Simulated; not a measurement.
# Rh8Sm4, PBE +U: a self-consistent calculation at fixed positions

Program: an electronic-structure code (development build), plane waves with its own PAW datasets. The cell matches entry 1522390 of the Crystallography Open Database, at 0.998 times its volume per atom.

## Input

Lengths are in Å, energies in eV and positions fractional. Keys for the starting density, mixing and convergence are left out.

```yaml
crystal:
  lattice:
    - [0.0, 3.74937105, 3.74937105]
    - [7.49874211, 0.0, 7.49874211]
    - [3.74937105, 3.74937105, 0.0]
  atoms:
    - { symbol: Rh, position: [0.625, 0.3125, 0.625], spin: 0.7 }
    - { symbol: Rh, position: [0.625, 0.8125, 0.625], spin: 0.7 }
    - { symbol: Rh, position: [0.125, 0.3125, 0.625], spin: 0.7 }
    - { symbol: Rh, position: [0.125, 0.8125, 0.625], spin: 0.7 }
    - { symbol: Rh, position: [0.625, 0.3125, 0.125], spin: 0.7 }
    - { symbol: Rh, position: [0.625, 0.8125, 0.125], spin: 0.7 }
    - { symbol: Rh, position: [0.625, 0.0625, 0.625], spin: 0.7 }
    - { symbol: Rh, position: [0.625, 0.5625, 0.625], spin: 0.7 }
    - { symbol: Sm, position: [0.0, 0.0, 0.0], spin: 3.5 }
    - { symbol: Sm, position: [0.0, 0.5, 0.0], spin: 3.5 }
    - { symbol: Sm, position: [0.25, 0.125, 0.25], spin: 3.5 }
    - { symbol: Sm, position: [0.25, 0.625, 0.25], spin: 3.5 }
  symmetry: { detect: false, time_reversal: true }
kpoints:
  mp_grid: { grid: [4, 2, 4], shift: [0.0, 0.0, 0.0] }
magnetization:
  spin_polarized: true
scf:
  occupations: { method: fermi_dirac, width: 0.0187 }
hamiltonian:
  pseudopotentials: { kind: paw }
  xc: pbe
  hubbard:
    projectors: all-electron-ortho-atomic
    sites: [{ species: Sm, l: f, u_eff: 3.44 }]
basis:
  ecutwfc: 420
```

## Result

- Free energy: -84203.9565 eV per cell, -7016.9964 eV per atom (its zero depends on the PAW datasets)
- Energy extrapolated to zero smearing: -84203.9445 eV per cell
- Valence electrons: 200
- k-points at the start of the run: 20
- Spin: collinear
- Total spin moment of the cell: about 20.9 μB

Electrons near each atom are the smooth valence density's integral over a sphere (radii in Å: Rh 1.40, Sm 1.40). The spheres may overlap, only waves up to 11 Å⁻¹ are summed, and the values aren't ionic charges. The spin moments are the program's own, from other spheres that don't overlap.

| Atom | Electrons | Spin moment, μB |
|---|---|---|
| Rh 1 | 16.43 | -0.17 |
| Rh 2 | 16.43 | -0.17 |
| Rh 3 | 16.43 | -0.17 |
| Rh 4 | 16.43 | -0.17 |
| Rh 5 | 16.43 | -0.17 |
| Rh 6 | 16.43 | -0.17 |
| Rh 7 | 16.43 | -0.17 |
| Rh 8 | 16.43 | -0.17 |
| Sm 9 | 13.86 | 5.41 |
| Sm 10 | 13.86 | 5.41 |
| Sm 11 | 13.86 | 5.41 |
| Sm 12 | 13.86 | 5.41 |

Long-wave Fourier components of the smooth valence density, as its integral over the cell times exp(-iG·r), in electrons:

| h k l | d, Å | Re | Im |
|---|---|---|---|
| 0 2 0 | 4.329 | -15.1 | 15.1 |
| 1 2 1 | 4.329 | -15.1 | -15.1 |
| 0 0 1 | 4.329 | -15.1 | 15.1 |
| 1 0 0 | 4.329 | -15.1 | 15.1 |
| 1 4 1 | 2.651 | 30.2 | 0.00 |
| 0 2 -1 | 2.651 | 30.2 | 0.01 |
| 1 -2 0 | 2.651 | 30.2 | -0.01 |
| 1 0 -1 | 2.651 | 30.2 | 0.00 |
| 1 2 2 | 2.651 | 30.2 | -0.01 |
| 2 2 1 | 2.651 | 30.2 | -0.01 |
| 1 4 0 | 2.261 | 34.9 | 34.9 |
| 0 4 1 | 2.261 | 34.9 | 34.9 |
| 2 4 1 | 2.261 | 34.9 | -34.9 |
| 1 4 2 | 2.261 | 34.9 | -34.9 |

This state isn't known to be the ground state. An open f shell has many self-consistent states, and a run often ends in a higher one.
